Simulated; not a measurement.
# ErBa2OsO6, a composed functional: a self-consistent calculation at fixed positions

Program: an electronic-structure code (development build), plane waves with its own PAW datasets. The cell is a known structure type with other elements put in, at an estimated volume. It was generated, and needn't be a real material.

## Input

Lengths are in Å, energies in eV and positions fractional. Keys for the starting density, mixing and convergence are left out.

```yaml
crystal:
  lattice:
    - [0.0, 4.227762, 4.227762]
    - [4.227762, 0.0, 4.227762]
    - [4.227762, 4.227762, 0.0]
  atoms:
    - { symbol: Er, position: [0.5, 0.5, 0.5] }
    - { symbol: Ba, position: [0.25, 0.25, 0.25] }
    - { symbol: Ba, position: [0.75, 0.75, 0.75] }
    - { symbol: Os, position: [0.0, 0.0, 0.0] }
    - { symbol: O, position: [0.767, 0.233, 0.233] }
    - { symbol: O, position: [0.233, 0.767, 0.233] }
    - { symbol: O, position: [0.233, 0.767, 0.767] }
    - { symbol: O, position: [0.767, 0.233, 0.767] }
    - { symbol: O, position: [0.233, 0.233, 0.767] }
    - { symbol: O, position: [0.767, 0.767, 0.233] }
kpoints:
  mp_grid: { grid: [4, 4, 4], shift: [0.0, 0.0, 0.0] }
magnetization:
  spin_polarized: false
scf:
  occupations: { method: fermi_dirac }
  lower_state_search: "off"
hamiltonian:
  pseudopotentials: { kind: paw }
  xc:
    exchange: { pbe: { weight: 1.0, kappa: 0.743, mu: 0.1973 } }
    correlation: pbesol
basis:
  ecutwfc: 420
```

## Result

- Free energy: -38717.7247 eV per cell, -3871.7725 eV per atom (its zero depends on the PAW datasets)
- Energy extrapolated to zero smearing: -38717.4212 eV per cell
- Valence electrons: 94
- k-points at the start of the run: 8
- Spin: not polarised

Electrons near each atom are the smooth valence density's integral over a sphere (radii in Å: Er 1.40, Ba 1.40, Os 1.40, O 0.95). The spheres may overlap, only waves up to 11 Å⁻¹ are summed, and the values aren't ionic charges.

| Atom | Electrons |
|---|---|
| Er 1 | 20.23 |
| Ba 2 | 7.35 |
| Ba 3 | 7.35 |
| Os 4 | 15.46 |
| O 5 | 5.67 |
| O 6 | 5.67 |
| O 7 | 5.67 |
| O 8 | 5.67 |
| O 9 | 5.67 |
| O 10 | 5.67 |

Long-wave Fourier components of the smooth valence density, as the integral over the cell of the density times exp(-iG·r), in electrons:

| h k l | d, Å | Re | Im |
|---|---|---|---|
| 0 1 0 | 4.882 | -2.36 | 0.00 |
| 1 0 0 | 4.882 | -2.36 | 0.00 |
| 1 1 1 | 4.882 | -2.36 | 0.00 |
| 0 0 1 | 4.882 | -2.36 | 0.00 |
| 0 1 1 | 4.228 | 28.6 | 0.00 |
| 1 0 1 | 4.228 | 28.6 | 0.00 |
| 1 1 0 | 4.228 | 28.6 | 0.00 |
| 1 -1 0 | 2.990 | 21.5 | 0.00 |
| 0 1 -1 | 2.990 | 21.5 | 0.00 |
| 1 0 -1 | 2.990 | 21.5 | 0.00 |
| 1 1 2 | 2.990 | 21.5 | 0.00 |
| 1 2 1 | 2.990 | 21.5 | 0.00 |
| 2 1 1 | 2.990 | 21.5 | 0.00 |
| 0 2 1 | 2.549 | -6.36 | 0.00 |

This state isn't known to be the ground state. Spin polarisation was switched off, and a magnetic state may lie much lower.
